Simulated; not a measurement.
# Cr2Br3, r2SCAN: a self-consistent calculation at fixed positions

Program: an electronic-structure code (development build), plane waves with its own PAW datasets. The cell is a known structure type with other elements put in, at an estimated volume. It was generated, and needn't be a real material.

## Input

Lengths are in Å, energies in eV and positions fractional. Keys for the starting density, mixing and convergence are left out.

```yaml
crystal:
  lattice:
    - [3.92831227, 0.0, 0.0]
    - [-1.96415563, 3.40201976, 0.0]
    - [-1.96415563, 1.13400659, 9.23076625]
  atoms:
    - { symbol: Cr, position: [0.6, 0.4, 0.8] }
    - { symbol: Cr, position: [0.4, 0.6, 0.2] }
    - { symbol: Br, position: [0.789, 0.211, 0.367] }
    - { symbol: Br, position: [0.211, 0.789, 0.633] }
    - { symbol: Br, position: [0.0, 0.0, 0.0] }
kpoints:
  mp_grid: { grid: [5, 5, 2], shift: [0.5, 0.5, 0.5] }
magnetization:
  spin_polarized: true
  magnetic_field: 2.09
scf:
  occupations: { method: fermi_dirac, width: 0.0675 }
hamiltonian:
  pseudopotentials: { kind: paw }
  xc: r2scan
basis:
  ecutwfc: 500
```

## Result

- Free energy: -15147.2052 eV per cell, -3029.4410 eV per atom (its zero depends on the PAW datasets)
- Energy extrapolated to zero smearing: -15147.1805 eV per cell
- Valence electrons: 49
- k-points at the start of the run: 15
- Spin: collinear
- Total spin moment of the cell: about 9.0 μB

Electrons near each atom are the smooth valence density's integral over a sphere (radii in Å: Cr 1.40, Br 1.40). The spheres may overlap, only waves up to 11 Å⁻¹ are summed, and the values aren't ionic charges. The spin moments are the program's own, from other spheres that don't overlap.

| Atom | Electrons | Spin moment, μB |
|---|---|---|
| Cr 1 | 12.79 | 4.02 |
| Cr 2 | 12.79 | 4.02 |
| Br 3 | 6.12 | -0.01 |
| Br 4 | 6.12 | -0.01 |
| Br 5 | 6.12 | 0.00 |

Long-wave Fourier components of the smooth valence density, as its integral over the cell times exp(-iG·r), in electrons:

| h k l | d, Å | Re | Im |
|---|---|---|---|
| 0 0 1 | 9.231 | 5.91 | 0.00 |
| 0 0 2 | 4.615 | -14.8 | 0.00 |
| 0 1 0 | 3.377 | -11.2 | 0.00 |
| 1 -1 -1 | 3.377 | -11.2 | 0.00 |
| 1 0 0 | 3.377 | -11.2 | 0.00 |
| 0 1 1 | 3.304 | 3.52 | 0.00 |
| 1 0 -1 | 3.304 | 3.52 | 0.00 |
| 1 -1 0 | 3.304 | 3.52 | 0.00 |
| 0 0 3 | 3.077 | -7.56 | 0.00 |
| 0 1 -1 | 3.053 | -9.11 | 0.00 |
| 1 0 1 | 3.053 | -9.11 | 0.00 |
| 1 -1 -2 | 3.053 | -9.11 | 0.00 |
| 0 1 2 | 2.899 | 26.1 | 0.00 |
| 1 0 -2 | 2.899 | 26.1 | 0.00 |

This state isn't known to be the ground state.
